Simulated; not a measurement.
# MgAlF5, a composed functional: a self-consistent calculation at fixed positions

Program: an electronic-structure code (development build), plane waves with its own PAW datasets. The cell is strained, with displaced atoms. It was generated, and needn't be a real material.

## Input

Lengths are in Å, energies in eV and positions fractional. Keys for the starting density, mixing and convergence are left out.

```yaml
crystal:
  lattice:
    - [0.066217, 0.039738, 3.614466]
    - [3.783753, -3.210862, 1.840813]
    - [3.577958, 3.045183, -1.704977]
  atoms:
    - { symbol: Mg, position: [0.99875, 0.999414, 0.005948] }
    - { symbol: Al, position: [0.002938, 0.505153, 0.49317] }
    - { symbol: F, position: [0.000221, 0.7321, 0.737374] }
    - { symbol: F, position: [0.999904, 0.253069, 0.252895] }
    - { symbol: F, position: [0.491202, 0.506495, 0.497619] }
    - { symbol: F, position: [0.710281, 0.78699, 0.210605] }
    - { symbol: F, position: [0.282848, 0.219085, 0.792576] }
kpoints:
  mp_grid: { grid: [6, 4, 4], shift: [0.5, 0.0, 0.5] }
magnetization:
  spin_polarized: false
scf:
  occupations: { method: fermi_dirac, width: 0.0126 }
  lower_state_search: "off"
hamiltonian:
  pseudopotentials: { kind: paw }
  xc:
    exchange: { pbe: { weight: 1.0, kappa: 0.999, mu: 0.1546 } }
    correlation: { pbe: { weight: 1.0, beta: 0.0661 } }
basis:
  ecutwfc: 420
```

## Result

- Free energy: -6466.8690 eV per cell, -923.8384 eV per atom (its zero depends on the PAW datasets)
- Energy extrapolated to zero smearing: -6466.8690 eV per cell
- Valence electrons: 48
- k-points at the start of the run: 48
- Spin: not polarised

Electrons near each atom are the smooth valence density's integral over a sphere (radii in Å: Mg 1.40, Al 1.40, F 0.96). The spheres may overlap, only waves up to 11 Å⁻¹ are summed, and the values aren't ionic charges.

| Atom | Electrons |
|---|---|
| Mg 1 | 9.36 |
| Al 2 | 4.91 |
| F 3 | 6.81 |
| F 4 | 6.80 |
| F 5 | 6.83 |
| F 6 | 6.78 |
| F 7 | 6.76 |

Long-wave Fourier components of the smooth valence density, as its integral over the cell times exp(-iG·r), in electrons:

| h k l | d, Å | Re | Im |
|---|---|---|---|
| 0 1 0 | 4.890 | 2.34 | 0.23 |
| 0 0 1 | 4.676 | 3.14 | -0.49 |
| 0 1 1 | 3.676 | 14.3 | -1.71 |
| 1 1 0 | 3.291 | 0.16 | 0.14 |
| 1 0 -1 | 3.195 | 0.40 | 0.26 |
| 1 0 0 | 3.164 | 10.8 | -0.34 |
| 0 1 -1 | 3.145 | 14.5 | 0.21 |
| 1 1 -1 | 3.101 | 10.5 | 0.45 |
| 0 2 0 | 2.445 | -7.00 | -0.94 |
| 1 2 0 | 2.437 | -9.75 | -0.68 |
| 1 1 1 | 2.410 | -10.3 | -1.05 |
| 1 -1 -1 | 2.386 | -9.40 | 0.54 |
| 0 0 2 | 2.338 | -6.35 | -0.75 |
| 0 2 1 | 2.319 | 4.77 | 0.27 |

This state isn't known to be the ground state.
